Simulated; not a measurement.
# Te4Pd2Cl2, PBE: a self-consistent calculation at fixed positions

Program: an electronic-structure code (development build), plane waves with its own PAW datasets. The cell is a known structure type with other elements put in, then strained and with its atoms displaced. It was generated, and needn't be a real material.

## Input

Lengths are in Å, energies in eV and positions fractional. Keys for the starting density, mixing and convergence are left out.

```yaml
crystal:
  lattice:
    - [4.000845, -0.016148, 0.013574]
    - [2.024257, -5.853693, 0.049753]
    - [-0.029623, 0.063528, -8.720065]
  atoms:
    - { symbol: Te, position: [0.614862, 0.771915, 0.955399] }
    - { symbol: Te, position: [0.372575, 0.210357, 0.442407] }
    - { symbol: Te, position: [0.414667, 0.222945, 0.050492] }
    - { symbol: Te, position: [0.616917, 0.773634, 0.542531] }
    - { symbol: Pd, position: [0.088239, 0.824461, 0.751775] }
    - { symbol: Pd, position: [0.916657, 0.201198, 0.251074] }
    - { symbol: Cl, position: [0.853235, 0.301545, 0.750202] }
    - { symbol: Cl, position: [0.157804, 0.667861, 0.255182] }
kpoints:
  mp_grid: { grid: [5, 3, 2], shift: [0.0, 0.5, 0.5] }
magnetization:
  spin_polarized: false
scf:
  occupations: { method: gaussian, width: 0.199 }
  lower_state_search: "off"
hamiltonian:
  pseudopotentials: { kind: paw }
  xc: pbe
basis:
  ecutwfc: 420
```

## Result

- Free energy: -44026.2077 eV per cell, -5503.2760 eV per atom (its zero depends on the PAW datasets)
- Energy extrapolated to zero smearing: -44026.1423 eV per cell
- Valence electrons: 114
- k-points at the start of the run: 15
- Spin: not polarised

Electrons near each atom are the smooth valence density's integral over a sphere (radii in Å: Te 1.40, Pd 1.40, Cl 1.28). The spheres may overlap, only waves up to 11 Å⁻¹ are summed, and the values aren't ionic charges.

| Atom | Electrons |
|---|---|
| Te 1 | 14.01 |
| Te 2 | 14.10 |
| Te 3 | 14.03 |
| Te 4 | 14.02 |
| Pd 5 | 17.22 |
| Pd 6 | 17.37 |
| Cl 7 | 6.12 |
| Cl 8 | 6.13 |

Long-wave Fourier components of the smooth valence density, as its integral over the cell times exp(-iG·r), in electrons:

| h k l | d, Å | Re | Im |
|---|---|---|---|
| 0 0 1 | 8.719 | 0.04 | -1.85 |
| 0 1 0 | 5.845 | 16.6 | -1.09 |
| 0 1 -1 | 4.888 | 32.0 | -2.70 |
| 0 1 1 | 4.823 | -33.6 | 2.06 |
| 0 0 2 | 4.360 | -0.06 | 1.96 |
| 1 1 0 | 3.795 | -7.52 | -2.11 |
| 1 0 0 | 3.776 | -5.23 | 0.57 |
| 0 1 -2 | 3.519 | -0.37 | 2.26 |
| 1 1 -1 | 3.494 | 2.50 | -0.37 |
| 0 1 2 | 3.470 | -0.30 | 3.59 |
| 1 0 -1 | 3.467 | -0.14 | 0.65 |
| 1 1 1 | 3.465 | 1.84 | 5.42 |
| 1 0 1 | 3.463 | -3.43 | 2.96 |
| 0 2 0 | 2.922 | -54.7 | -0.49 |

This state isn't known to be the ground state.
